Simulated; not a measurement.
# Bi2Sb2S, HSE06 with spin-orbit coupling: a self-consistent calculation at fixed positions

Program: an electronic-structure code (development build), plane waves with its own PAW datasets. The cell is a known structure type with other elements put in, then strained and with its atoms displaced. It was generated, and needn't be a real material.

## Input

Lengths are in Å, energies in eV and positions fractional. Keys for the starting density, mixing and convergence are left out.

```yaml
crystal:
  lattice:
    - [0.012379, -2.199515, 3.71267]
    - [0.90285, -1.924565, -3.660786]
    - [10.22216, -0.046657, 0.006641]
  atoms:
    - { symbol: Bi, position: [0.587609, 0.279598, 0.128366] }
    - { symbol: Bi, position: [0.348827, 0.800141, 0.83472] }
    - { symbol: Sb, position: [0.178531, 0.400371, 0.366042] }
    - { symbol: Sb, position: [0.738505, 0.537431, 0.625408] }
    - { symbol: S, position: [0.025047, 0.017183, 0.006211] }
kpoints:
  mp_grid: { grid: [3, 3, 1], shift: [0, 0, 0] }
magnetization:
  noncollinear: true
  spin_orbit: true
scf:
  occupations: { method: fermi_dirac }
hamiltonian:
  pseudopotentials: { kind: paw_fr }
  xc: hse06
basis:
  ecutwfc: 420
```

## Result

The hybrid ran on the mesh above. Its free energy and density were then corrected to a 5×5×2 mesh, by adding the change that a PBE run showed between the two meshes.

- Free energy: -38699.7005 eV per cell, -7739.9401 eV per atom (its zero depends on the PAW datasets)
- Valence electrons: 66
- k-points at the start of the run: 5
- Spin: spinor wavefunctions, with every site's spin moment under 0.01 μB

Electrons near each atom are the smooth valence density's integral over a sphere (radii in Å: Bi 1.40, Sb 1.40, S 1.32). The spheres may overlap, only waves up to 11 Å⁻¹ are summed, and the values aren't ionic charges.

| Atom | Electrons |
|---|---|
| Bi 1 | 12.80 |
| Bi 2 | 12.78 |
| Sb 3 | 12.83 |
| Sb 4 | 12.89 |
| S 5 | 5.34 |

Long-wave Fourier components of the smooth valence density, as its integral over the cell times exp(-iG·r), in electrons:

| h k l | d, Å | Re | Im |
|---|---|---|---|
| 0 0 1 | 9.888 | 2.90 | 1.23 |
| 0 0 2 | 4.944 | -3.09 | -1.83 |
| 1 -1 0 | 3.685 | -4.10 | -5.87 |
| 1 0 0 | 3.672 | -6.49 | -2.29 |
| 0 1 1 | 3.617 | -4.38 | 2.82 |
| 1 0 1 | 3.609 | -11.1 | -4.90 |
| 1 -1 -1 | 3.606 | -12.3 | 0.01 |
| 0 1 0 | 3.518 | -13.3 | -4.15 |
| 1 -1 1 | 3.318 | -1.17 | -8.51 |
| 1 0 -1 | 3.297 | -3.15 | 0.78 |
| 0 0 3 | 3.296 | 2.34 | -4.67 |
| 0 1 2 | 3.287 | -5.26 | 1.95 |
| 1 0 2 | 3.164 | 32.6 | 10.8 |
| 1 -1 -2 | 3.153 | 34.2 | 3.39 |

This state isn't known to be the ground state.
